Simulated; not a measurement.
# Al2Si2Na2, PBE: a self-consistent calculation at fixed positions

Program: an electronic-structure code (development build), plane waves with its own PAW datasets. The cell matches entry 7221265 of the Crystallography Open Database, at 0.971 times its volume per atom.

## Input

Lengths are in Å, energies in eV and positions fractional. Keys for the starting density, mixing and convergence are left out.

```yaml
crystal:
  lattice:
    - [4.093943, 0.0, 0.0]
    - [0.0, 4.093943, 0.0]
    - [0.0, 0.0, 7.305732]
  atoms:
    - { symbol: Al, position: [0.75, 0.25, 0.0] }
    - { symbol: Al, position: [0.25, 0.75, 0.0] }
    - { symbol: Si, position: [0.25, 0.25, 0.223] }
    - { symbol: Si, position: [0.75, 0.75, 0.777] }
    - { symbol: Na, position: [0.25, 0.25, 0.622] }
    - { symbol: Na, position: [0.75, 0.75, 0.378] }
kpoints:
  mp_grid: { grid: [5, 5, 3], shift: [0.0, 0.0, 0.5] }
magnetization:
  spin_polarized: false
scf:
  occupations: { method: fermi_dirac }
  lower_state_search: "off"
hamiltonian:
  pseudopotentials: { kind: paw }
  xc: pbe
basis:
  ecutwfc: 420
```

## Result

- Free energy: -5319.9106 eV per cell, -886.6518 eV per atom (its zero depends on the PAW datasets)
- Energy extrapolated to zero smearing: -5319.8805 eV per cell
- Valence electrons: 32
- k-points at the start of the run: 12
- Spin: not polarised

Electrons near each atom are the smooth valence density's integral over a sphere (radii in Å: Al 1.40, Si 1.40, Na 1.40). The spheres may overlap, only waves up to 11 Å⁻¹ are summed, and the values aren't ionic charges.

| Atom | Electrons |
|---|---|
| Al 1 | 2.12 |
| Al 2 | 2.12 |
| Si 3 | 3.30 |
| Si 4 | 3.30 |
| Na 5 | 8.31 |
| Na 6 | 8.31 |

Long-wave Fourier components of the smooth valence density, as its integral over the cell times exp(-iG·r), in electrons:

| h k l | d, Å | Re | Im |
|---|---|---|---|
| 0 0 1 | 7.306 | -6.33 | 0.00 |
| 0 0 2 | 3.653 | -0.92 | 0.00 |
| 0 1 1 | 3.571 | 6.48 | 0.00 |
| 0 1 -1 | 3.571 | -6.48 | 0.00 |
| 1 0 1 | 3.571 | 6.48 | 0.00 |
| 1 0 -1 | 3.571 | -6.48 | 0.00 |
| 1 1 0 | 2.895 | -14.3 | 0.00 |
| 1 -1 0 | 2.895 | 14.3 | 0.00 |
| 0 1 2 | 2.726 | -13.3 | 0.00 |
| 0 1 -2 | 2.726 | 13.3 | 0.00 |
| 1 0 2 | 2.726 | -13.3 | 0.00 |
| 1 0 -2 | 2.726 | 13.3 | 0.00 |
| 1 1 1 | 2.691 | 9.43 | 0.00 |
| 1 1 -1 | 2.691 | 9.43 | 0.00 |

This state isn't known to be the ground state.
